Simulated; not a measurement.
# Cr4C2, PBE: a self-consistent calculation at fixed positions

Program: an electronic-structure code (development build), plane waves with its own PAW datasets. The cell is a known structure type with other elements put in, then strained and with its atoms displaced. It was generated, and needn't be a real material.

## Input

Lengths are in Å, energies in eV and positions fractional. Keys for the starting density, mixing and convergence are left out.

```yaml
crystal:
  lattice:
    - [-2.679124, 2.692254, 2.265854]
    - [2.692452, -2.632972, 2.212065]
    - [2.564129, 2.517977, -2.196465]
  atoms:
    - { symbol: Cr, position: [0.695094, 0.181284, 0.846659] }
    - { symbol: Cr, position: [0.175807, 0.350594, 0.495984] }
    - { symbol: Cr, position: [0.330729, 0.838939, 0.15369] }
    - { symbol: Cr, position: [0.828824, 0.674791, 0.506079] }
    - { symbol: C, position: [0.247923, 0.238163, 0.000615] }
    - { symbol: C, position: [0.751904, 0.753038, 0.00494] }
kpoints:
  mp_grid: { grid: [5, 5, 5], shift: [0.5, 0.0, 0.0] }
magnetization:
  spin_polarized: false
scf:
  occupations: { method: fermi_dirac }
  lower_state_search: "off"
hamiltonian:
  pseudopotentials: { kind: paw }
  xc: pbe
basis:
  ecutwfc: 420
```

## Result

- Free energy: -14011.5189 eV per cell, -2335.2531 eV per atom (its zero depends on the PAW datasets)
- Energy extrapolated to zero smearing: -14011.4132 eV per cell
- Valence electrons: 64
- k-points at the start of the run: 63
- Spin: not polarised

Electrons near each atom are the smooth valence density's integral over a sphere (radii in Å: Cr 1.40, C 1.06). The spheres may overlap, only waves up to 11 Å⁻¹ are summed, and the values aren't ionic charges.

| Atom | Electrons |
|---|---|
| Cr 1 | 13.80 |
| Cr 2 | 13.82 |
| Cr 3 | 13.82 |
| Cr 4 | 13.87 |
| C 5 | 3.73 |
| C 6 | 3.72 |

Long-wave Fourier components of the smooth valence density, as its integral over the cell times exp(-iG·r), in electrons:

| h k l | d, Å | Re | Im |
|---|---|---|---|
| 1 -1 0 | 3.781 | -4.93 | 0.94 |
| 0 0 1 | 3.618 | -3.68 | 0.03 |
| 1 0 0 | 3.440 | 1.11 | 0.55 |
| 0 1 0 | 3.419 | -0.75 | 0.25 |
| 1 0 -1 | 3.396 | 1.57 | -0.77 |
| 0 1 -1 | 3.350 | 2.19 | -0.24 |
| 1 -1 -1 | 2.626 | -14.0 | -0.55 |
| 1 -1 1 | 2.603 | -14.9 | -0.46 |
| 1 1 -1 | 2.238 | 26.1 | -3.57 |
| 2 -1 0 | 2.116 | 18.6 | 0.22 |
| 2 -1 -1 | 2.112 | -21.8 | 0.00 |
| 1 -2 0 | 2.101 | -20.8 | -2.35 |
| 1 -2 1 | 2.079 | 18.9 | 2.10 |
| 0 1 1 | 2.064 | 20.3 | -1.45 |

This state isn't known to be the ground state.
